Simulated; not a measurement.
# Ru4Er4Ge4, r2SCAN: a self-consistent calculation at fixed positions

Program: an electronic-structure code (development build), plane waves with its own PAW datasets. The cell is strained, with displaced atoms. It was generated, and needn't be a real material.

## Input

Lengths are in Å, energies in eV and positions fractional. Keys for the starting density, mixing and convergence are left out.

```yaml
crystal:
  lattice:
    - [6.949959, -0.006349, -0.000509]
    - [-0.003958, 4.298722, -0.014692]
    - [-0.000533, -0.024648, 7.264818]
  atoms:
    - { symbol: Ru, position: [0.359767, 0.259161, 0.471517] }
    - { symbol: Ru, position: [0.122135, 0.791524, 0.917523] }
    - { symbol: Ru, position: [0.861438, 0.268455, 0.013434] }
    - { symbol: Ru, position: [0.679399, 0.726375, 0.552748] }
    - { symbol: Er, position: [0.005038, 0.253241, 0.666745] }
    - { symbol: Er, position: [0.537272, 0.743195, 0.183149] }
    - { symbol: Er, position: [0.51823, 0.335113, 0.779706] }
    - { symbol: Er, position: [0.058386, 0.792996, 0.334303] }
    - { symbol: Ge, position: [0.220628, 0.216619, 0.092455] }
    - { symbol: Ge, position: [0.278478, 0.809681, 0.61399] }
    - { symbol: Ge, position: [0.714564, 0.269714, 0.378284] }
    - { symbol: Ge, position: [0.771213, 0.806758, 0.902721] }
kpoints:
  mp_grid: { grid: [3, 4, 3], shift: [0.0, 0.0, 0.5] }
magnetization:
  spin_polarized: false
scf:
  occupations: { method: gaussian, width: 0.0614 }
  lower_state_search: standard
hamiltonian:
  pseudopotentials: { kind: paw }
  xc: r2scan
basis:
  ecutwfc: 500
```

## Result

- Free energy: -89164.5562 eV per cell, -7430.3797 eV per atom (its zero depends on the PAW datasets)
- Energy extrapolated to zero smearing: -89164.4718 eV per cell
- Valence electrons: 208
- k-points at the start of the run: 19
- Spin: not polarised

Electrons near each atom are the smooth valence density's integral over a sphere (radii in Å: Ru 1.40, Er 1.40, Ge 1.40). The spheres may overlap, only waves up to 11 Å⁻¹ are summed, and the values aren't ionic charges.

| Atom | Electrons |
|---|---|
| Ru 1 | 15.45 |
| Ru 2 | 15.36 |
| Ru 3 | 15.40 |
| Ru 4 | 15.33 |
| Er 5 | 20.24 |
| Er 6 | 20.10 |
| Er 7 | 20.30 |
| Er 8 | 20.15 |
| Ge 9 | 13.26 |
| Ge 10 | 13.63 |
| Ge 11 | 13.34 |
| Ge 12 | 13.70 |

Long-wave Fourier components of the smooth valence density, as its integral over the cell times exp(-iG·r), in electrons:

| h k l | d, Å | Re | Im |
|---|---|---|---|
| 0 0 1 | 7.265 | -6.93 | 9.54 |
| 1 0 0 | 6.950 | 2.60 | 2.06 |
| 1 0 -1 | 5.022 | 9.59 | 3.74 |
| 1 0 1 | 5.021 | 7.38 | 10.3 |
| 0 1 0 | 4.299 | 3.08 | 0.10 |
| 0 1 -1 | 3.711 | -16.3 | 8.75 |
| 0 1 1 | 3.688 | 21.4 | -3.38 |
| 1 -1 0 | 3.659 | 15.4 | -9.94 |
| 1 1 0 | 3.653 | 15.8 | -11.0 |
| 0 0 2 | 3.632 | 4.27 | -0.91 |
| 2 0 0 | 3.475 | 7.33 | -22.2 |
| 1 -1 1 | 3.275 | 4.85 | 14.1 |
| 1 1 -1 | 3.271 | 0.68 | -7.14 |
| 1 -1 -1 | 3.260 | 2.50 | 6.23 |

This state isn't known to be the ground state.
